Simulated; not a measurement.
# DyF2, PBE: a self-consistent calculation at fixed positions

Program: an electronic-structure code (development build), plane waves with its own PAW datasets. The cell is a known structure type with other elements put in, then strained and with its atoms displaced. It was generated, and needn't be a real material.

## Input

Lengths are in Å, energies in eV and positions fractional. Keys for the starting density, mixing and convergence are left out.

```yaml
crystal:
  lattice:
    - [0.003653, 2.759016, 2.679576]
    - [2.819533, -0.025395, 2.708623]
    - [2.786249, 2.75478, 0.007889]
  atoms:
    - { symbol: Dy, position: [0.046273, 0.034254, 0.887468] }
    - { symbol: F, position: [0.1849, 0.322418, 0.241263] }
    - { symbol: F, position: [0.746507, 0.776294, 0.730607] }
kpoints:
  mp_grid: { grid: [6, 6, 6], shift: [0.5, 0.0, 0.0] }
magnetization:
  spin_polarized: false
scf:
  occupations: { method: fermi_dirac }
  lower_state_search: "off"
hamiltonian:
  pseudopotentials: { kind: paw }
  xc: pbe
basis:
  ecutwfc: 420
```

## Result

- Free energy: -12223.4693 eV per cell, -4074.4898 eV per atom (its zero depends on the PAW datasets)
- Energy extrapolated to zero smearing: -12223.0881 eV per cell
- Valence electrons: 34
- k-points at the start of the run: 108
- Spin: not polarised

Electrons near each atom are the smooth valence density's integral over a sphere (radii in Å: Dy 1.40, F 0.96). The spheres may overlap, only waves up to 11 Å⁻¹ are summed, and the values aren't ionic charges.

| Atom | Electrons |
|---|---|
| Dy 1 | 18.17 |
| F 2 | 6.79 |
| F 3 | 6.76 |

Long-wave Fourier components of the smooth valence density, as its integral over the cell times exp(-iG·r), in electrons:

| h k l | d, Å | Re | Im |
|---|---|---|---|
| 0 1 0 | 3.212 | 11.5 | -2.36 |
| 1 1 1 | 3.173 | 12.9 | 2.66 |
| 1 0 0 | 3.166 | 14.9 | -3.35 |
| 0 0 1 | 3.161 | 9.74 | 8.60 |
| 0 1 1 | 2.801 | 0.61 | 8.06 |
| 1 0 1 | 2.769 | 1.14 | 1.77 |
| 1 1 0 | 2.690 | 0.08 | -4.76 |
| 1 -1 0 | 1.980 | 15.1 | 3.11 |
| 1 1 2 | 1.959 | 13.1 | 7.37 |
| 1 2 1 | 1.953 | 15.9 | -2.54 |
| 0 1 -1 | 1.937 | 12.2 | -9.70 |
| 1 0 -1 | 1.927 | 12.0 | -6.07 |
| 2 1 1 | 1.922 | 15.7 | 0.81 |
| 0 2 1 | 1.693 | 8.44 | 0.81 |

This state isn't known to be the ground state.
